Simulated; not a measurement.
# Yb6I4Al4, PBE: a self-consistent calculation at fixed positions

Program: an electronic-structure code (development build), plane waves with its own PAW datasets. The cell is a known structure type with other elements put in, then strained and with its atoms displaced. It was generated, and needn't be a real material.

## Input

Lengths are in Å, energies in eV and positions fractional. Keys for the starting density, mixing and convergence are left out.

```yaml
crystal:
  lattice:
    - [0.011495, 4.226344, 0.025892]
    - [9.443722, -2.086881, -0.042225]
    - [-3.275148, 2.04082, -10.099384]
  atoms:
    - { symbol: Yb, position: [0.466551, 0.631966, 0.700304] }
    - { symbol: Yb, position: [0.535532, 0.370376, 0.30191] }
    - { symbol: Yb, position: [0.225997, 0.681908, 0.204553] }
    - { symbol: Yb, position: [0.739879, 0.305137, 0.802719] }
    - { symbol: Yb, position: [0.166075, 0.952017, 0.603129] }
    - { symbol: Yb, position: [0.834805, 0.051128, 0.390918] }
    - { symbol: I, position: [0.837292, 0.646879, 0.941223] }
    - { symbol: I, position: [0.142619, 0.332129, 0.045601] }
    - { symbol: I, position: [0.588569, 0.990205, 0.837019] }
    - { symbol: I, position: [0.423946, 0.014944, 0.166014] }
    - { symbol: Al, position: [0.653723, 0.728446, 0.418645] }
    - { symbol: Al, position: [0.33242, 0.267548, 0.585733] }
    - { symbol: Al, position: [0.05071, 0.616183, 0.470237] }
    - { symbol: Al, position: [0.916581, 0.375564, 0.535726] }
kpoints:
  mp_grid: { grid: [5, 2, 2], shift: [0.0, 0.0, 0.0] }
magnetization:
  spin_polarized: false
scf:
  occupations: { method: fermi_dirac }
  lower_state_search: "off"
hamiltonian:
  pseudopotentials: { kind: paw }
  xc: pbe
basis:
  ecutwfc: 420
```

## Result

- Free energy: -114981.8929 eV per cell, -8212.9924 eV per atom (its zero depends on the PAW datasets)
- Energy extrapolated to zero smearing: -114981.5810 eV per cell
- Valence electrons: 224
- k-points at the start of the run: 12
- Spin: not polarised

Electrons near each atom are the smooth valence density's integral over a sphere (radii in Å: Yb 1.40, I 1.40, Al 1.40). The spheres may overlap, only waves up to 11 Å⁻¹ are summed, and the values aren't ionic charges.

| Atom | Electrons |
|---|---|
| Yb 1 | 21.98 |
| Yb 2 | 21.98 |
| Yb 3 | 22.01 |
| Yb 4 | 22.03 |
| Yb 5 | 22.03 |
| Yb 6 | 22.04 |
| I 7 | 15.14 |
| I 8 | 15.14 |
| I 9 | 15.16 |
| I 10 | 15.16 |
| Al 11 | 2.23 |
| Al 12 | 2.25 |
| Al 13 | 2.28 |
| Al 14 | 2.27 |

Long-wave Fourier components of the smooth valence density, as its integral over the cell times exp(-iG·r), in electrons:

| h k l | d, Å | Re | Im |
|---|---|---|---|
| 0 0 1 | 10.122 | 0.44 | 0.38 |
| 0 1 0 | 8.997 | 5.08 | -2.68 |
| 0 1 -1 | 8.058 | -17.9 | -2.38 |
| 0 1 1 | 5.890 | -31.5 | -2.26 |
| 0 1 -2 | 5.132 | -15.4 | -0.66 |
| 0 0 2 | 5.061 | -42.8 | 4.28 |
| 0 2 -1 | 4.675 | -27.2 | 0.76 |
| 0 2 0 | 4.499 | 14.0 | -5.19 |
| 1 0 0 | 4.099 | -22.7 | 2.36 |
| 1 -1 1 | 4.077 | -25.0 | 2.19 |
| 0 2 -2 | 4.029 | 15.0 | 4.44 |
| 1 -1 0 | 3.986 | -19.5 | -1.97 |
| 1 0 1 | 3.970 | -25.6 | -1.52 |
| 0 1 2 | 3.928 | 47.4 | -3.34 |

This state isn't known to be the ground state.
